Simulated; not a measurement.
# Bi4Th2, a composed functional: a self-consistent calculation at fixed positions

Program: an electronic-structure code (development build), plane waves with its own PAW datasets. The cell is strained, with displaced atoms. It was generated, and needn't be a real material.

## Input

Lengths are in Å, energies in eV and positions fractional. Keys for the starting density, mixing and convergence are left out.

```yaml
crystal:
  lattice:
    - [4.398073, 0.019509, 0.013733]
    - [0.019509, 4.41695, 0.021057]
    - [0.028427, 0.043586, 9.133428]
  atoms:
    - { symbol: Bi, position: [0.997431, 0.013807, 0.977152] }
    - { symbol: Bi, position: [0.440458, 0.484214, 0.0041] }
    - { symbol: Bi, position: [0.540844, 0.948351, 0.623043] }
    - { symbol: Bi, position: [0.979805, 0.520552, 0.37258] }
    - { symbol: Th, position: [0.508693, 0.004621, 0.259402] }
    - { symbol: Th, position: [0.03712, 0.476742, 0.72671] }
kpoints:
  mp_grid: { grid: [4, 4, 2], shift: [0.0, 0.0, 0.5] }
magnetization:
  spin_polarized: false
scf:
  occupations: { method: fermi_dirac }
  lower_state_search: "off"
hamiltonian:
  pseudopotentials: { kind: paw }
  xc: { exchange: { rpbe: 0.15, slater: 0.85 }, correlation: pbesol }
basis:
  ecutwfc: 420
```

## Result

- Free energy: -73989.1040 eV per cell, -12331.5173 eV per atom (its zero depends on the PAW datasets)
- Energy extrapolated to zero smearing: -73989.0552 eV per cell
- Valence electrons: 84
- k-points at the start of the run: 16
- Spin: not polarised

Electrons near each atom are the smooth valence density's integral over a sphere (radii in Å: Bi 1.40, Th 1.40). The spheres may overlap, only waves up to 11 Å⁻¹ are summed, and the values aren't ionic charges.

| Atom | Electrons |
|---|---|
| Bi 1 | 13.04 |
| Bi 2 | 13.05 |
| Bi 3 | 13.01 |
| Bi 4 | 13.01 |
| Th 5 | 8.53 |
| Th 6 | 8.59 |

Long-wave Fourier components of the smooth valence density, as the integral over the cell of the density times exp(-iG·r), in electrons:

| h k l | d, Å | Re | Im |
|---|---|---|---|
| 0 0 1 | 9.133 | 5.78 | 1.26 |
| 0 0 2 | 4.566 | 7.82 | 1.36 |
| 0 1 0 | 4.417 | -0.43 | 1.69 |
| 1 0 0 | 4.398 | 0.87 | -0.83 |
| 0 1 1 | 3.991 | 0.01 | -1.13 |
| 1 0 1 | 3.972 | 0.84 | -6.83 |
| 0 1 -1 | 3.961 | 1.07 | -8.86 |
| 1 0 -1 | 3.953 | -0.60 | -5.31 |
| 0 1 2 | 3.190 | 1.58 | -12.7 |
| 1 0 2 | 3.178 | 0.64 | 15.4 |
| 0 1 -2 | 3.160 | -1.64 | 11.0 |
| 1 0 -2 | 3.158 | -0.58 | -19.7 |
| 1 1 0 | 3.130 | -9.00 | 3.36 |
| 1 -1 0 | 3.103 | -6.41 | 7.09 |

This state isn't known to be the ground state.
